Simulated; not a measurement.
# S6WSr2Mn, PBE: a self-consistent calculation at fixed positions

Program: an electronic-structure code (development build), plane waves with its own PAW datasets. The cell is a known structure type with other elements put in, at an estimated volume. It was generated, and needn't be a real material.

## Input

Lengths are in Å, energies in eV and positions fractional. Keys for the starting density, mixing and convergence are left out.

```yaml
crystal:
  lattice:
    - [0.0, 4.672336, 4.672336]
    - [4.672336, 0.0, 4.672336]
    - [4.672336, 4.672336, 0.0]
  atoms:
    - { symbol: S, position: [0.75, 0.25, 0.25] }
    - { symbol: S, position: [0.25, 0.75, 0.25] }
    - { symbol: S, position: [0.25, 0.75, 0.75] }
    - { symbol: S, position: [0.75, 0.25, 0.75] }
    - { symbol: S, position: [0.25, 0.25, 0.75] }
    - { symbol: S, position: [0.75, 0.75, 0.25] }
    - { symbol: W, position: [0.0, 0.0, 0.0] }
    - { symbol: Sr, position: [0.25, 0.25, 0.25] }
    - { symbol: Sr, position: [0.75, 0.75, 0.75] }
    - { symbol: Mn, position: [0.5, 0.5, 0.5] }
kpoints:
  mp_grid: { grid: [4, 4, 4], shift: [0.0, 0.0, 0.0] }
magnetization:
  spin_polarized: false
scf:
  occupations: { method: fermi_dirac, width: 0.0286 }
  lower_state_search: "off"
hamiltonian:
  pseudopotentials: { kind: paw }
  xc: pbe
basis:
  ecutwfc: 420
```

## Result

- Free energy: -26793.0476 eV per cell, -2679.3048 eV per atom (its zero depends on the PAW datasets)
- Energy extrapolated to zero smearing: -26793.0317 eV per cell
- Valence electrons: 85
- k-points at the start of the run: 8
- Spin: not polarised

Electrons near each atom are the smooth valence density's integral over a sphere (radii in Å: S 1.32, W 1.40, Sr 1.40, Mn 1.40). The spheres may overlap, only waves up to 11 Å⁻¹ are summed, and the values aren't ionic charges.

| Atom | Electrons |
|---|---|
| S 1 | 5.49 |
| S 2 | 5.49 |
| S 3 | 5.49 |
| S 4 | 5.49 |
| S 5 | 5.49 |
| S 6 | 5.49 |
| W 7 | 12.67 |
| Sr 8 | 7.94 |
| Sr 9 | 7.94 |
| Mn 10 | 14.78 |

Long-wave Fourier components of the smooth valence density, as its integral over the cell times exp(-iG·r), in electrons:

| h k l | d, Å | Re | Im |
|---|---|---|---|
| 0 0 1 | 5.395 | -2.02 | 0.00 |
| 0 1 0 | 5.395 | -2.02 | 0.00 |
| 1 0 0 | 5.395 | -2.02 | 0.00 |
| 1 1 1 | 5.395 | -2.02 | 0.00 |
| 0 1 1 | 4.672 | 18.0 | 0.00 |
| 1 0 1 | 4.672 | 18.0 | 0.00 |
| 1 1 0 | 4.672 | 18.0 | 0.00 |
| 0 1 -1 | 3.304 | 22.9 | 0.00 |
| 1 0 -1 | 3.304 | 22.9 | 0.00 |
| 1 1 2 | 3.304 | 22.9 | 0.00 |
| 1 -1 0 | 3.304 | 22.9 | 0.00 |
| 1 2 1 | 3.304 | 22.9 | 0.00 |
| 2 1 1 | 3.304 | 22.9 | 0.00 |
| 0 1 2 | 2.817 | -3.28 | 0.00 |

This state isn't known to be the ground state.
